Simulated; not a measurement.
# Sn2S2Ni3, r2SCAN +U: a self-consistent calculation at fixed positions

Program: an electronic-structure code (development build), plane waves with its own PAW datasets. The cell is strained, with displaced atoms. It was generated, and needn't be a real material.

## Input

Lengths are in Å, energies in eV and positions fractional. Keys for the starting density, mixing and convergence are left out.

```yaml
crystal:
  lattice:
    - [5.373607, 0.132912, -0.012014]
    - [2.747272, 4.730156, 0.001988]
    - [2.659588, 1.606007, 4.433885]
  atoms:
    - { symbol: Sn, position: [0.543412, 0.475865, 0.504811] }
    - { symbol: S, position: [0.214208, 0.214161, 0.206512] }
    - { symbol: S, position: [0.746163, 0.793842, 0.782955] }
    - { symbol: Sn, position: [0.992678, 0.978447, 0.012446] }
    - { symbol: Ni, position: [0.992791, 0.470519, 0.52053], spin: 2.0 }
    - { symbol: Ni, position: [0.503338, 0.031586, 0.473156], spin: 2.0 }
    - { symbol: Ni, position: [0.503283, 0.457663, 0.01232], spin: 2.0 }
kpoints:
  mp_grid: { grid: [4, 4, 4], shift: [0.0, 0.5, 0.0] }
magnetization:
  spin_polarized: true
scf:
  occupations: { method: fermi_dirac, width: 0.0401 }
hamiltonian:
  pseudopotentials: { kind: paw }
  xc: r2scan
  hubbard:
    projectors: all-electron-ortho-atomic
    sites: [{ species: Ni, l: d, u: 7.8, j: 0.72 }]
basis:
  ecutwfc: 500
```

## Result

- Free energy: -31418.9228 eV per cell, -4488.4175 eV per atom (its zero depends on the PAW datasets)
- Energy extrapolated to zero smearing: -31418.9175 eV per cell
- Valence electrons: 94
- k-points at the start of the run: 32
- Spin: collinear
- Total spin moment of the cell: about 1.8 μB

Electrons near each atom are the smooth valence density's integral over a sphere (radii in Å: Sn 1.40, S 1.32, Ni 1.38). The spheres may overlap, only waves up to 11 Å⁻¹ are summed, and the values aren't ionic charges. The spin moments are the program's own, from other spheres that don't overlap.

| Atom | Electrons | Spin moment, μB |
|---|---|---|
| Sn 1 | 12.22 | 0.03 |
| S 2 | 5.69 | -0.10 |
| S 3 | 5.60 | -0.10 |
| Sn 4 | 12.30 | -0.07 |
| Ni 5 | 18.03 | 0.81 |
| Ni 6 | 18.26 | 0.73 |
| Ni 7 | 18.15 | 0.77 |

Long-wave Fourier components of the smooth valence density, as the integral over the cell of the density times exp(-iG·r), in electrons:

| h k l | d, Å | Re | Im |
|---|---|---|---|
| 1 1 1 | 4.441 | 42.3 | 5.47 |
| 0 0 1 | 4.437 | -13.4 | -2.25 |
| 0 1 0 | 4.401 | -13.1 | -10.3 |
| 1 0 0 | 4.345 | -14.4 | 4.75 |
| 1 1 0 | 3.878 | -2.33 | 3.44 |
| 0 1 1 | 3.815 | -1.89 | 0.13 |
| 1 0 1 | 3.755 | -2.86 | 0.73 |
| 1 2 1 | 2.735 | 5.90 | -10.4 |
| 0 1 -1 | 2.710 | 6.80 | 6.97 |
| 1 1 2 | 2.707 | 4.52 | -0.66 |
| 1 0 -1 | 2.705 | 5.77 | -5.95 |
| 2 1 1 | 2.686 | 4.12 | -0.06 |
| 1 -1 0 | 2.647 | 4.75 | -7.14 |
| 1 2 0 | 2.336 | -12.4 | 5.40 |

This state isn't known to be the ground state.
